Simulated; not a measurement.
# Ga2Na2Sb4K4, PBE: a self-consistent calculation at fixed positions

Program: an electronic-structure code (development build), plane waves with its own PAW datasets. The cell is a known structure type with other elements put in, then strained and with its atoms displaced. It was generated, and needn't be a real material.

## Input

Lengths are in Å, energies in eV and positions fractional. Keys for the starting density, mixing and convergence are left out.

```yaml
crystal:
  lattice:
    - [0.005654, 0.02169, 6.762022]
    - [6.992981, -0.001834, 0.005841]
    - [3.491655, 7.621776, -3.353541]
  atoms:
    - { symbol: Ga, position: [0.749462, 0.504756, 0.998823] }
    - { symbol: Ga, position: [0.263298, 0.512937, 0.988997] }
    - { symbol: Na, position: [0.255825, 0.99588, 0.005971] }
    - { symbol: Na, position: [0.753226, 0.996168, 0.997315] }
    - { symbol: Sb, position: [0.593579, 0.613386, 0.183366] }
    - { symbol: Sb, position: [0.396706, 0.412292, 0.816564] }
    - { symbol: Sb, position: [0.91276, 0.779669, 0.815976] }
    - { symbol: Sb, position: [0.087278, 0.212437, 0.175695] }
    - { symbol: K, position: [0.819179, 0.42341, 0.643629] }
    - { symbol: K, position: [0.17177, 0.592094, 0.347057] }
    - { symbol: K, position: [0.682098, 0.075376, 0.351246] }
    - { symbol: K, position: [0.325338, 0.933211, 0.644196] }
kpoints:
  mp_grid: { grid: [3, 3, 3], shift: [0.0, 0.5, 0.5] }
magnetization:
  spin_polarized: false
scf:
  occupations: { method: fermi_dirac }
  lower_state_search: "off"
hamiltonian:
  pseudopotentials: { kind: paw }
  xc: pbe
basis:
  ecutwfc: 420
```

## Result

- Free energy: -42631.8174 eV per cell, -3552.6514 eV per atom (its zero depends on the PAW datasets)
- Energy extrapolated to zero smearing: -42631.8144 eV per cell
- Valence electrons: 140
- k-points at the start of the run: 14
- Spin: not polarised

Electrons near each atom are the smooth valence density's integral over a sphere (radii in Å: Ga 1.40, Na 1.40, Sb 1.40, K 1.40). The spheres may overlap, only waves up to 11 Å⁻¹ are summed, and the values aren't ionic charges.

| Atom | Electrons |
|---|---|
| Ga 1 | 12.22 |
| Ga 2 | 12.32 |
| Na 3 | 8.37 |
| Na 4 | 8.36 |
| Sb 5 | 13.33 |
| Sb 6 | 13.38 |
| Sb 7 | 13.32 |
| Sb 8 | 13.28 |
| K 9 | 7.85 |
| K 10 | 7.85 |
| K 11 | 7.85 |
| K 12 | 7.85 |

Long-wave Fourier components of the smooth valence density, as the integral over the cell of the density times exp(-iG·r), in electrons:

| h k l | d, Å | Re | Im |
|---|---|---|---|
| 0 0 1 | 7.633 | 44.8 | 0.62 |
| 0 1 0 | 6.359 | -22.2 | 3.84 |
| 0 1 1 | 6.356 | -22.1 | -0.99 |
| 1 0 0 | 6.197 | 0.10 | -0.26 |
| 1 0 -1 | 6.168 | -2.10 | -0.88 |
| 1 1 0 | 4.865 | 1.91 | -0.76 |
| 1 -1 -1 | 4.857 | 2.60 | 1.51 |
| 0 1 -1 | 4.116 | -4.44 | 4.00 |
| 0 1 2 | 4.114 | -4.51 | -3.66 |
| 1 1 1 | 4.111 | -18.8 | -0.62 |
| 1 -1 0 | 4.107 | 17.5 | 1.27 |
| 1 1 -1 | 4.095 | 19.9 | -0.25 |
| 1 -1 -2 | 4.089 | -15.2 | -0.19 |
| 1 0 1 | 4.079 | 1.18 | -0.72 |

This state isn't known to be the ground state.
